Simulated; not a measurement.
# Cr3P3ScTi2, r2SCAN: a self-consistent calculation at fixed positions

Program: an electronic-structure code (development build), plane waves with its own PAW datasets. The cell is a crystal's, with a point defect. It was generated, and needn't be a real material.

## Input

Lengths are in Å, energies in eV and positions fractional. Keys for the starting density, mixing and convergence are left out.

```yaml
crystal:
  lattice:
    - [6.540206, -0.255864, 0.030103]
    - [-3.491688, 5.8649, -0.053231]
    - [0.015474, -0.022661, 3.427747]
  atoms:
    - { symbol: Cr, position: [0.27364, 0.996136, 0.031146] }
    - { symbol: Cr, position: [0.721588, 0.742263, 0.000275] }
    - { symbol: Cr, position: [0.978675, 0.238097, 0.985607] }
    - { symbol: P, position: [0.351467, 0.666056, 0.030402] }
    - { symbol: P, position: [0.675918, 0.299945, 0.955818] }
    - { symbol: Sc, position: [0.558822, 0.002257, 0.538547] }
    - { symbol: Ti, position: [0.367214, 0.399336, 0.573815] }
    - { symbol: Ti, position: [0.020149, 0.607849, 0.49938] }
    - { symbol: P, position: [0.044603, 0.007424, 0.536595] }
kpoints:
  mp_grid: { grid: [4, 3, 5], shift: [0.0, 0.5, 0.5] }
magnetization:
  spin_polarized: false
scf:
  occupations: { method: fermi_dirac, width: 0.0376 }
  lower_state_search: "off"
hamiltonian:
  pseudopotentials: { kind: paw }
  xc: r2scan
basis:
  ecutwfc: 500
```

## Result

- Free energy: -19579.1022 eV per cell, -2175.4558 eV per atom (its zero depends on the PAW datasets)
- Energy extrapolated to zero smearing: -19579.0856 eV per cell
- Valence electrons: 92
- k-points at the start of the run: 31
- Spin: not polarised

Electrons near each atom are the smooth valence density's integral over a sphere (radii in Å: Cr 1.40, P 1.39, Sc 1.40, Ti 1.40). The spheres may overlap, only waves up to 11 Å⁻¹ are summed, and the values aren't ionic charges.

| Atom | Electrons |
|---|---|
| Cr 1 | 13.96 |
| Cr 2 | 13.54 |
| Cr 3 | 13.68 |
| P 4 | 5.15 |
| P 5 | 5.11 |
| Sc 6 | 10.20 |
| Ti 7 | 11.09 |
| Ti 8 | 10.89 |
| P 9 | 5.13 |

Long-wave Fourier components of the smooth valence density, as its integral over the cell times exp(-iG·r), in electrons:

| h k l | d, Å | Re | Im |
|---|---|---|---|
| 1 -1 0 | 5.868 | 1.52 | 1.65 |
| 0 1 0 | 5.724 | 6.44 | 0.05 |
| 1 0 0 | 5.489 | 2.56 | -4.59 |
| 0 0 1 | 3.427 | 10.7 | 5.02 |
| 1 -2 0 | 3.411 | -16.2 | -8.58 |
| 2 -1 0 | 3.263 | -14.4 | 5.63 |
| 1 1 0 | 3.188 | -13.6 | -6.48 |
| 1 -1 1 | 2.978 | 5.98 | 4.87 |
| 0 1 -1 | 2.957 | 7.39 | 2.02 |
| 1 -1 -1 | 2.942 | 12.3 | 0.37 |
| 2 -2 0 | 2.934 | 5.93 | 9.32 |
| 0 1 1 | 2.924 | 14.7 | -2.79 |
| 1 0 1 | 2.908 | 5.00 | 3.26 |
| 1 0 -1 | 2.906 | 6.28 | 7.48 |

This state isn't known to be the ground state.
